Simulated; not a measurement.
# Ag4P6Cl2, PBE: a self-consistent calculation at fixed positions

Program: an electronic-structure code (development build), plane waves with its own PAW datasets. The cell is a known structure type with other elements put in, then strained and with its atoms displaced. It was generated, and needn't be a real material.

## Input

Lengths are in Å, energies in eV and positions fractional. Keys for the starting density, mixing and convergence are left out.

```yaml
crystal:
  lattice:
    - [3.968689, 4.556647, -0.040235]
    - [3.955838, -4.545248, 0.119732]
    - [1.333558, 0.134148, -7.345417]
  atoms:
    - { symbol: Ag, position: [0.139799, 0.848593, 0.998005] }
    - { symbol: Ag, position: [0.8605, 0.144484, 0.485908] }
    - { symbol: Ag, position: [0.641078, 0.360362, 0.910305] }
    - { symbol: Ag, position: [0.345346, 0.652062, 0.406911] }
    - { symbol: P, position: [0.15384, 0.076592, 0.688014] }
    - { symbol: P, position: [0.068004, 0.157417, 0.183774] }
    - { symbol: P, position: [0.036157, 0.474976, 0.953327] }
    - { symbol: P, position: [0.474865, 0.042435, 0.465497] }
    - { symbol: P, position: [0.420504, 0.328894, 0.231388] }
    - { symbol: P, position: [0.310886, 0.410727, 0.75134] }
    - { symbol: Cl, position: [0.580177, 0.894327, 0.017494] }
    - { symbol: Cl, position: [0.921847, 0.607318, 0.500376] }
kpoints:
  mp_grid: { grid: [3, 3, 3], shift: [0.5, 0.0, 0.0] }
magnetization:
  spin_polarized: false
scf:
  occupations: { method: fermi_dirac, width: 0.1318 }
  lower_state_search: "off"
hamiltonian:
  pseudopotentials: { kind: paw }
  xc: pbe
basis:
  ecutwfc: 420
```

## Result

- Free energy: -37054.7899 eV per cell, -3087.8992 eV per atom (its zero depends on the PAW datasets)
- Energy extrapolated to zero smearing: -37054.5938 eV per cell
- Valence electrons: 120
- k-points at the start of the run: 14
- Spin: not polarised

Electrons near each atom are the smooth valence density's integral over a sphere (radii in Å: Ag 1.40, P 1.39, Cl 1.28). The spheres may overlap, only waves up to 11 Å⁻¹ are summed, and the values aren't ionic charges.

| Atom | Electrons |
|---|---|
| Ag 1 | 18.15 |
| Ag 2 | 18.14 |
| Ag 3 | 18.03 |
| Ag 4 | 18.03 |
| P 5 | 4.48 |
| P 6 | 4.45 |
| P 7 | 4.67 |
| P 8 | 4.49 |
| P 9 | 4.39 |
| P 10 | 4.62 |
| Cl 11 | 6.13 |
| Cl 12 | 6.16 |

Long-wave Fourier components of the smooth valence density, as its integral over the cell times exp(-iG·r), in electrons:

| h k l | d, Å | Re | Im |
|---|---|---|---|
| 0 0 1 | 7.355 | 0.78 | -1.95 |
| 0 1 0 | 5.936 | 0.04 | -3.21 |
| 1 0 0 | 5.917 | 2.23 | -6.63 |
| 1 0 1 | 4.993 | -13.6 | -1.31 |
| 0 1 1 | 4.877 | 10.7 | 0.26 |
| 1 -1 0 | 4.549 | -15.0 | -0.27 |
| 0 1 -1 | 4.399 | -9.97 | 6.80 |
| 1 0 -1 | 4.304 | 5.23 | -4.23 |
| 1 -1 1 | 3.932 | 17.8 | -39.1 |
| 1 1 0 | 3.906 | 44.2 | 1.31 |
| 1 -1 -1 | 3.809 | -14.5 | -41.9 |
| 1 1 1 | 3.719 | 0.38 | -1.75 |
| 0 0 2 | 3.678 | 44.9 | 26.3 |
| 1 0 2 | 3.359 | 8.88 | -5.95 |

This state isn't known to be the ground state.
